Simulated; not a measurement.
# Se2KGd, PBE: a self-consistent calculation at fixed positions

Program: an electronic-structure code (development build), plane waves with its own PAW datasets. The cell is a crystal's, with a point defect. It was generated, and needn't be a real material.

## Input

Lengths are in Å, energies in eV and positions fractional. Keys for the starting density, mixing and convergence are left out.

```yaml
crystal:
  lattice:
    - [4.2061, -0.007369, 0.002231]
    - [-2.109431, 3.580078, 0.017466]
    - [-2.10103, 1.235704, 7.752147]
  atoms:
    - { symbol: Se, position: [0.236698, 0.788816, 0.694576] }
    - { symbol: Se, position: [0.779219, 0.192012, 0.298319] }
    - { symbol: K, position: [0.533144, 0.52297, 0.505922] }
    - { symbol: Gd, position: [0.042972, 0.982279, 0.023228] }
kpoints:
  mp_grid: { grid: [5, 5, 3], shift: [0.0, 0.5, 0.0] }
magnetization:
  spin_polarized: true
scf:
  occupations: { method: fermi_dirac }
hamiltonian:
  pseudopotentials: { kind: paw }
  xc: pbe
basis:
  ecutwfc: 420
```

## Result

- Free energy: -21811.6750 eV per cell, -5452.9187 eV per atom (its zero depends on the PAW datasets)
- Energy extrapolated to zero smearing: -21811.6339 eV per cell
- Valence electrons: 59
- k-points at the start of the run: 38
- Spin: collinear
- Total spin moment of the cell: about 6.8 μB

Electrons near each atom are the smooth valence density's integral over a sphere (radii in Å: Se 1.40, K 1.40, Gd 1.40). The spheres may overlap, only waves up to 11 Å⁻¹ are summed, and the values aren't ionic charges. The spin moments are the program's own, from other spheres that don't overlap.

| Atom | Electrons | Spin moment, μB |
|---|---|---|
| Se 1 | 14.94 | -0.05 |
| Se 2 | 15.00 | -0.04 |
| K 3 | 8.09 | 0.00 |
| Gd 4 | 15.47 | 6.87 |

Long-wave Fourier components of the smooth valence density, as its integral over the cell times exp(-iG·r), in electrons:

| h k l | d, Å | Re | Im |
|---|---|---|---|
| 0 0 1 | 7.747 | -1.80 | -2.21 |
| 0 0 2 | 3.873 | -2.24 | -4.95 |
| 1 -1 -1 | 3.590 | 2.95 | -2.26 |
| 1 0 0 | 3.580 | 8.88 | -2.10 |
| 0 1 0 | 3.529 | 13.1 | 2.55 |
| 1 -1 0 | 3.462 | -5.03 | -2.31 |
| 1 0 -1 | 3.450 | -6.20 | -0.71 |
| 0 1 1 | 3.428 | -6.51 | -3.37 |
| 1 -1 -2 | 3.085 | 37.2 | -4.26 |
| 1 0 1 | 3.081 | 34.7 | -6.08 |
| 0 1 -1 | 3.032 | 33.0 | 2.80 |
| 1 -1 1 | 2.856 | 18.2 | -5.80 |
| 0 1 2 | 2.849 | 12.1 | 0.00 |
| 1 0 -2 | 2.848 | 15.4 | -0.13 |

This state isn't known to be the ground state.
